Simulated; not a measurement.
# Ni2As2Sb2, a composed functional: a self-consistent calculation at fixed positions

Program: an electronic-structure code (development build), plane waves with its own PAW datasets. The cell is a known structure type with other elements put in, at an estimated volume. It was generated, and needn't be a real material.

## Input

Lengths are in Å, energies in eV and positions fractional. Keys for the starting density, mixing and convergence are left out.

```yaml
crystal:
  lattice:
    - [0.0, 4.967911, 0.0]
    - [3.381598, 0.0, 0.0]
    - [1.690799, 2.483956, -6.054319]
  atoms:
    - { symbol: Ni, position: [0.11847, 0.61847, 0.76306], spin: 2.0 }
    - { symbol: Ni, position: [0.88153, 0.38153, 0.23694], spin: 2.0 }
    - { symbol: As, position: [0.25672, 0.0, 0.0] }
    - { symbol: As, position: [0.74328, 0.0, 0.0] }
    - { symbol: Sb, position: [0.29073, 0.29073, 0.41854] }
    - { symbol: Sb, position: [0.70927, 0.70927, 0.58146] }
kpoints:
  mp_grid: { grid: [2, 3, 2], shift: [0, 0, 0] }
magnetization:
  spin_polarized: true
scf:
  occupations: { method: fermi_dirac }
hamiltonian:
  pseudopotentials: { kind: paw }
  xc:
    exchange: pbe
    correlation: pbe
    exx: { coeff: 0.333, omega: 0.209 }
basis:
  ecutwfc: 420
```

## Result

The hybrid ran on the mesh above. Its free energy and density were then corrected to a 4×6×3 mesh, by adding the change that a PBE run showed between the two meshes.

- Free energy: -34369.1451 eV per cell, -5728.1909 eV per atom (its zero depends on the PAW datasets)
- Valence electrons: 96
- k-points at the start of the run: 6
- Spin: collinear
- Total spin moment of the cell: about 0.2 μB

Electrons near each atom are the smooth valence density's integral over a sphere (radii in Å: Ni 1.38, As 1.40, Sb 1.40). The spheres may overlap, only waves up to 11 Å⁻¹ are summed, and the values aren't ionic charges. The spin moments are the program's own, from other spheres that don't overlap.

| Atom | Electrons | Spin moment, μB |
|---|---|---|
| Ni 1 | 17.90 | 0.03 |
| Ni 2 | 17.90 | 0.03 |
| As 3 | 14.19 | 0.02 |
| As 4 | 14.19 | 0.02 |
| Sb 5 | 13.10 | 0.01 |
| Sb 6 | 13.10 | 0.01 |

Long-wave Fourier components of the smooth valence density, as its integral over the cell times exp(-iG·r), in electrons:

| h k l | d, Å | Re | Im |
|---|---|---|---|
| 0 0 1 | 6.054 | 7.02 | 0.00 |
| 1 0 0 | 4.596 | 16.4 | 0.00 |
| 1 0 1 | 4.596 | 16.5 | 0.00 |
| 0 1 0 | 3.257 | -4.67 | 0.00 |
| 0 1 1 | 3.257 | -4.67 | 0.00 |
| 1 0 2 | 3.133 | -5.42 | 0.00 |
| 1 0 -1 | 3.133 | -5.42 | 0.00 |
| 0 0 2 | 3.027 | 2.15 | 0.00 |
| 1 1 1 | 2.795 | -10.7 | 0.00 |
| 1 -1 0 | 2.795 | -10.7 | 0.00 |
| 0 1 2 | 2.592 | 44.3 | 0.00 |
| 0 1 -1 | 2.592 | 44.4 | 0.00 |
| 1 1 0 | 2.538 | -16.0 | 0.00 |
| 1 1 2 | 2.538 | -16.0 | 0.00 |

This state isn't known to be the ground state.
